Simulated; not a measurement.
# Hg6Rb2, a composed functional: a self-consistent calculation at fixed positions

Program: an electronic-structure code (development build), plane waves with its own PAW datasets. The cell is a known structure type with other elements put in, at an estimated volume. It was generated, and needn't be a real material.

## Input

Lengths are in Å, energies in eV and positions fractional. Keys for the starting density, mixing and convergence are left out.

```yaml
crystal:
  lattice:
    - [6.067939, 0.0, 0.0]
    - [0.0, 6.067939, 0.0]
    - [0.0, 0.0, 6.067939]
  atoms:
    - { symbol: Hg, position: [0.25, 0.0, 0.5] }
    - { symbol: Hg, position: [0.5, 0.75, 0.0] }
    - { symbol: Hg, position: [0.75, 0.0, 0.5] }
    - { symbol: Hg, position: [0.5, 0.25, 0.0] }
    - { symbol: Hg, position: [0.0, 0.5, 0.75] }
    - { symbol: Hg, position: [0.0, 0.5, 0.25] }
    - { symbol: Rb, position: [0.0, 0.0, 0.0] }
    - { symbol: Rb, position: [0.5, 0.5, 0.5] }
kpoints:
  mp_grid: { grid: [3, 3, 3], shift: [0.0, 0.0, 0.0] }
magnetization:
  spin_polarized: false
scf:
  occupations: { method: tetrahedron }
  lower_state_search: "off"
hamiltonian:
  pseudopotentials: { kind: paw }
  xc: { exchange: r2scan, correlation: pbesol }
basis:
  ecutwfc: 500
```

## Result

- Free energy: -89621.9255 eV per cell, -11202.7407 eV per atom (its zero depends on the PAW datasets)
- Valence electrons: 138
- k-points at the start of the run: 4
- Spin: not polarised

Electrons near each atom are the smooth valence density's integral over a sphere (radii in Å: Hg 1.40, Rb 1.40). The spheres may overlap, only waves up to 11 Å⁻¹ are summed, and the values aren't ionic charges.

| Atom | Electrons |
|---|---|
| Hg 1 | 18.58 |
| Hg 2 | 18.58 |
| Hg 3 | 18.58 |
| Hg 4 | 18.58 |
| Hg 5 | 18.58 |
| Hg 6 | 18.58 |
| Rb 7 | 7.54 |
| Rb 8 | 7.54 |

Long-wave Fourier components of the smooth valence density, as its integral over the cell times exp(-iG·r), in electrons:

| h k l | d, Å | Re | Im |
|---|---|---|---|
| 0 1 1 | 4.291 | -19.7 | 0.00 |
| 0 1 -1 | 4.291 | -19.7 | 0.00 |
| 1 0 1 | 4.291 | -19.7 | 0.00 |
| 1 0 -1 | 4.291 | -19.7 | 0.00 |
| 1 1 0 | 4.291 | -19.7 | 0.00 |
| 1 -1 0 | 4.291 | -19.7 | 0.00 |
| 0 0 2 | 3.034 | 33.9 | 0.00 |
| 0 2 0 | 3.034 | 33.9 | 0.00 |
| 2 0 0 | 3.034 | 33.9 | 0.00 |
| 0 1 2 | 2.714 | 45.7 | 0.00 |
| 0 1 -2 | 2.714 | 45.7 | 0.00 |
| 0 2 1 | 2.714 | -45.7 | 0.00 |
| 0 2 -1 | 2.714 | -45.7 | 0.00 |
| 1 0 2 | 2.714 | -45.7 | 0.00 |

This state isn't known to be the ground state.
